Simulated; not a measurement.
# I2Zn2Sn2, PBE: a self-consistent calculation at fixed positions

Program: an electronic-structure code (development build), plane waves with its own PAW datasets. The cell is a known structure type with other elements put in, then strained and with its atoms displaced. It was generated, and needn't be a real material.

## Input

Lengths are in Å, energies in eV and positions fractional. Keys for the starting density, mixing and convergence are left out.

```yaml
crystal:
  lattice:
    - [4.917065, 0.08899, 0.112361]
    - [-2.381465, 4.280229, -0.054901]
    - [0.184123, 0.002422, 8.024441]
  atoms:
    - { symbol: I, position: [0.033921, 0.042676, 0.227705] }
    - { symbol: I, position: [0.024172, 0.05009, 0.730818] }
    - { symbol: Zn, position: [0.27628, 0.754328, 0.054284] }
    - { symbol: Zn, position: [0.603829, 0.284185, 0.482652] }
    - { symbol: Sn, position: [0.305979, 0.648038, 0.496297] }
    - { symbol: Sn, position: [0.637328, 0.250897, 0.957834] }
kpoints:
  mp_grid: { grid: [4, 4, 3], shift: [0.5, 0.5, 0.5] }
magnetization:
  spin_polarized: false
scf:
  occupations: { method: fermi_dirac, width: 0.0448 }
  lower_state_search: "off"
hamiltonian:
  pseudopotentials: { kind: paw }
  xc: pbe
basis:
  ecutwfc: 420
```

## Result

- Free energy: -33710.7031 eV per cell, -5618.4505 eV per atom (its zero depends on the PAW datasets)
- Energy extrapolated to zero smearing: -33710.6960 eV per cell
- Valence electrons: 86
- k-points at the start of the run: 24
- Spin: not polarised

Electrons near each atom are the smooth valence density's integral over a sphere (radii in Å: I 1.40, Zn 1.40, Sn 1.40). The spheres may overlap, only waves up to 11 Å⁻¹ are summed, and the values aren't ionic charges.

| Atom | Electrons |
|---|---|
| I 1 | 15.08 |
| I 2 | 15.05 |
| Zn 3 | 11.29 |
| Zn 4 | 11.06 |
| Sn 5 | 12.08 |
| Sn 6 | 12.19 |

Long-wave Fourier components of the smooth valence density, as its integral over the cell times exp(-iG·r), in electrons:

| h k l | d, Å | Re | Im |
|---|---|---|---|
| 0 0 1 | 8.018 | -0.73 | -1.92 |
| 1 0 0 | 4.337 | 5.56 | -10.2 |
| 0 1 0 | 4.323 | 16.6 | -9.21 |
| 1 -1 0 | 4.206 | -1.92 | -2.92 |
| 0 0 2 | 4.009 | 11.6 | -4.81 |
| 1 0 1 | 3.881 | -1.92 | 1.54 |
| 0 1 -1 | 3.806 | 2.86 | 0.93 |
| 0 1 1 | 3.804 | 13.6 | 1.14 |
| 1 -1 1 | 3.787 | -6.32 | -2.93 |
| 1 0 -1 | 3.752 | 8.69 | 1.55 |
| 1 -1 -1 | 3.665 | -6.33 | -6.05 |
| 1 0 2 | 3.005 | -44.3 | -8.70 |
| 1 -1 2 | 2.961 | -33.5 | -10.4 |
| 0 1 -2 | 2.940 | -33.9 | 9.32 |

This state isn't known to be the ground state.
